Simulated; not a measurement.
# F6AuO, a composed functional: a self-consistent calculation at fixed positions

Program: an electronic-structure code (development build), plane waves with its own PAW datasets. The cell is a crystal's, with a point defect. It was generated, and needn't be a real material.

## Input

Lengths are in Å, energies in eV and positions fractional. Keys for the starting density, mixing and convergence are left out.

```yaml
crystal:
  lattice:
    - [4.740242, -0.029216, -0.017797]
    - [-1.025081, 4.798235, 0.045443]
    - [-0.069597, -0.96347, 4.795667]
  atoms:
    - { symbol: F, position: [0.112987, 0.818308, 0.654544] }
    - { symbol: F, position: [0.920323, 0.219227, 0.326186] }
    - { symbol: F, position: [0.319101, 0.946024, 0.1559] }
    - { symbol: F, position: [0.667433, 0.059621, 0.804488] }
    - { symbol: Au, position: [0.008576, 0.997959, 0.0039] }
    - { symbol: O, position: [0.50694, 0.629071, 0.439871] }
    - { symbol: F, position: [0.215802, 0.345646, 0.947178] }
    - { symbol: F, position: [0.755617, 0.654345, 0.094164] }
kpoints:
  mp_grid: { grid: [3, 3, 2], shift: [0, 0, 0] }
magnetization:
  spin_polarized: false
scf:
  occupations: { method: fermi_dirac }
hamiltonian:
  pseudopotentials: { kind: paw }
  xc: { exchange: pbe, correlation: pbe, exx: { coeff: 0.101 } }
basis:
  ecutwfc: 420
```

## Result

The hybrid ran on the mesh above. Its free energy and density were then corrected to a 4×4×4 mesh, by adding the change that a PBE run showed between the two meshes.

- Free energy: -18546.4448 eV per cell, -2318.3056 eV per atom (its zero depends on the PAW datasets)
- Valence electrons: 67
- k-points at the start of the run: 10
- Spin: not polarised

Electrons near each atom are the smooth valence density's integral over a sphere (radii in Å: F 0.96, Au 1.40, O 0.95). The spheres may overlap, only waves up to 11 Å⁻¹ are summed, and the values aren't ionic charges.

| Atom | Electrons |
|---|---|
| F 1 | 6.64 |
| F 2 | 6.68 |
| F 3 | 6.82 |
| F 4 | 6.59 |
| Au 5 | 19.16 |
| O 6 | 4.96 |
| F 7 | 6.67 |
| F 8 | 6.56 |

Long-wave Fourier components of the smooth valence density, as its integral over the cell times exp(-iG·r), in electrons:

| h k l | d, Å | Re | Im |
|---|---|---|---|
| 0 0 1 | 4.804 | 20.5 | -3.38 |
| 0 1 0 | 4.706 | 19.9 | 3.11 |
| 1 0 0 | 4.622 | 15.7 | -1.76 |
| 1 -1 0 | 3.738 | 13.1 | 2.59 |
| 0 1 -1 | 3.732 | 13.6 | -6.77 |
| 1 0 -1 | 3.431 | 9.39 | -1.91 |
| 1 0 1 | 3.238 | 11.8 | -1.73 |
| 1 -1 1 | 3.109 | 14.5 | -6.00 |
| 0 1 1 | 3.083 | 11.2 | -0.26 |
| 1 1 0 | 2.983 | 11.4 | -6.30 |
| 1 -1 -1 | 2.813 | 12.4 | 0.33 |
| 1 1 -1 | 2.734 | 12.8 | 1.06 |
| 0 0 2 | 2.402 | 7.25 | -1.37 |
| 1 1 1 | 2.373 | -20.3 | 1.37 |

This state isn't known to be the ground state.
